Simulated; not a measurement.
# Au3Ga3Mg3, a composed functional: a self-consistent calculation at fixed positions

Program: an electronic-structure code (development build), plane waves with its own PAW datasets. The cell is strained, with displaced atoms. It was generated, and needn't be a real material.

## Input

Lengths are in Å, energies in eV and positions fractional. Keys for the starting density, mixing and convergence are left out.

```yaml
crystal:
  lattice:
    - [7.217732, -0.219579, 0.07781]
    - [-3.799027, 6.704556, -0.05203]
    - [0.035628, -0.006939, 3.405202]
  atoms:
    - { symbol: Au, position: [0.012238, 0.986127, 0.041214] }
    - { symbol: Au, position: [0.306024, 0.66086, 0.48829] }
    - { symbol: Au, position: [0.668525, 0.333826, 0.364582] }
    - { symbol: Ga, position: [0.273934, 0.995188, 0.529822] }
    - { symbol: Ga, position: [0.692526, 0.682119, 0.551993] }
    - { symbol: Ga, position: [0.958605, 0.253731, 0.463158] }
    - { symbol: Mg, position: [0.604155, 0.957897, 0.079887] }
    - { symbol: Mg, position: [0.388314, 0.371492, 0.996649] }
    - { symbol: Mg, position: [0.9854, 0.592537, 0.089205] }
kpoints:
  mp_grid: { grid: [3, 3, 5], shift: [0.0, 0.0, 0.0] }
magnetization:
  spin_polarized: false
scf:
  occupations: { method: gaussian, width: 0.139 }
  lower_state_search: "off"
hamiltonian:
  pseudopotentials: { kind: paw }
  xc: { exchange: r2scan, correlation: pbe }
basis:
  ecutwfc: 500
```

## Result

- Free energy: -56635.0919 eV per cell, -6292.7880 eV per atom (its zero depends on the PAW datasets)
- Energy extrapolated to zero smearing: -56635.0799 eV per cell
- Valence electrons: 126
- k-points at the start of the run: 23
- Spin: not polarised

Electrons near each atom are the smooth valence density's integral over a sphere (radii in Å: Au 1.40, Ga 1.40, Mg 1.40). The spheres may overlap, only waves up to 11 Å⁻¹ are summed, and the values aren't ionic charges.

| Atom | Electrons |
|---|---|
| Au 1 | 18.03 |
| Au 2 | 17.99 |
| Au 3 | 18.12 |
| Ga 4 | 12.14 |
| Ga 5 | 12.01 |
| Ga 6 | 12.04 |
| Mg 7 | 9.00 |
| Mg 8 | 9.00 |
| Mg 9 | 9.29 |

Long-wave Fourier components of the smooth valence density, as its integral over the cell times exp(-iG·r), in electrons:

| h k l | d, Å | Re | Im |
|---|---|---|---|
| 0 1 0 | 6.586 | 0.92 | 1.30 |
| 1 -1 0 | 6.486 | 0.52 | -4.46 |
| 1 0 0 | 6.171 | 3.14 | 0.46 |
| 1 -2 0 | 3.852 | 19.7 | -3.34 |
| 1 1 0 | 3.655 | 21.3 | -9.87 |
| 2 -1 0 | 3.604 | 10.2 | 4.63 |
| 0 0 1 | 3.405 | -16.8 | -18.9 |
| 0 2 0 | 3.293 | 3.34 | -0.05 |
| 2 -2 0 | 3.243 | 2.02 | -9.64 |
| 2 0 0 | 3.085 | -1.24 | -1.69 |
| 1 -1 1 | 3.040 | 13.4 | 7.32 |
| 0 1 -1 | 3.028 | 20.9 | -4.02 |
| 0 1 1 | 3.021 | 4.01 | 0.49 |
| 1 0 1 | 3.002 | 19.3 | -1.20 |

This state isn't known to be the ground state.
